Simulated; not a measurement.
# Ti2P2, r2SCAN: a self-consistent calculation at fixed positions

Program: an electronic-structure code (development build), plane waves with its own PAW datasets. The cell is a known structure type with other elements put in, at an estimated volume. It was generated, and needn't be a real material.

## Input

Lengths are in Å, energies in eV and positions fractional. Keys for the starting density, mixing and convergence are left out.

```yaml
crystal:
  lattice:
    - [5.02347307, 2.51173653, 2.51173653]
    - [2.51173653, 5.02347307, 2.51173653]
    - [2.51173653, 2.51173653, 5.02347307]
  atoms:
    - { symbol: Ti, position: [0.0, 0.0, 0.0], spin: 1.0 }
    - { symbol: Ti, position: [0.5, 0.5, 0.5], spin: 1.0 }
    - { symbol: P, position: [0.25, 0.25, 0.25] }
    - { symbol: P, position: [0.75, 0.75, 0.75] }
kpoints:
  mp_grid: { grid: [6, 6, 6], shift: [0.5, 0.5, 0.5] }
magnetization:
  spin_polarized: true
scf:
  occupations: { method: gaussian, width: 0.0265 }
  lower_state_search: "off"
hamiltonian:
  pseudopotentials: { kind: paw }
  xc: r2scan
basis:
  ecutwfc: 500
```

## Result

- Free energy: -6531.9827 eV per cell, -1632.9957 eV per atom (its zero depends on the PAW datasets)
- Energy extrapolated to zero smearing: -6531.9822 eV per cell
- Valence electrons: 34
- k-points at the start of the run: 28
- Spin: collinear, with every site's spin moment under 0.01 μB

Electrons near each atom are the smooth valence density's integral over a sphere (radii in Å: Ti 1.40, P 1.39). The spheres may overlap, only waves up to 11 Å⁻¹ are summed, and the values aren't ionic charges.

| Atom | Electrons |
|---|---|
| Ti 1 | 10.99 |
| Ti 2 | 10.99 |
| P 3 | 4.88 |
| P 4 | 4.88 |

Long-wave Fourier components of the smooth valence density, as the integral over the cell of the density times exp(-iG·r), in electrons:

| h k l | d, Å | Re | Im |
|---|---|---|---|
| 0 1 1 | 2.900 | 10.7 | 0.00 |
| 1 0 1 | 2.900 | 10.7 | 0.00 |
| 1 1 0 | 2.900 | 10.7 | 0.00 |
| 2 2 2 | 2.900 | 10.7 | 0.00 |
| 1 2 1 | 2.512 | 14.6 | 0.00 |
| 1 1 2 | 2.512 | 14.6 | 0.00 |
| 2 1 1 | 2.512 | 14.6 | 0.00 |
| 0 1 -1 | 1.776 | 8.15 | 0.00 |
| 1 -1 0 | 1.776 | 8.15 | 0.00 |
| 1 0 -1 | 1.776 | 8.15 | 0.00 |
| 2 3 3 | 1.776 | 8.17 | 0.00 |
| 3 3 2 | 1.776 | 8.17 | 0.00 |
| 3 2 3 | 1.776 | 8.17 | 0.00 |
| 0 2 0 | 1.515 | 6.60 | 0.00 |

This state isn't known to be the ground state.
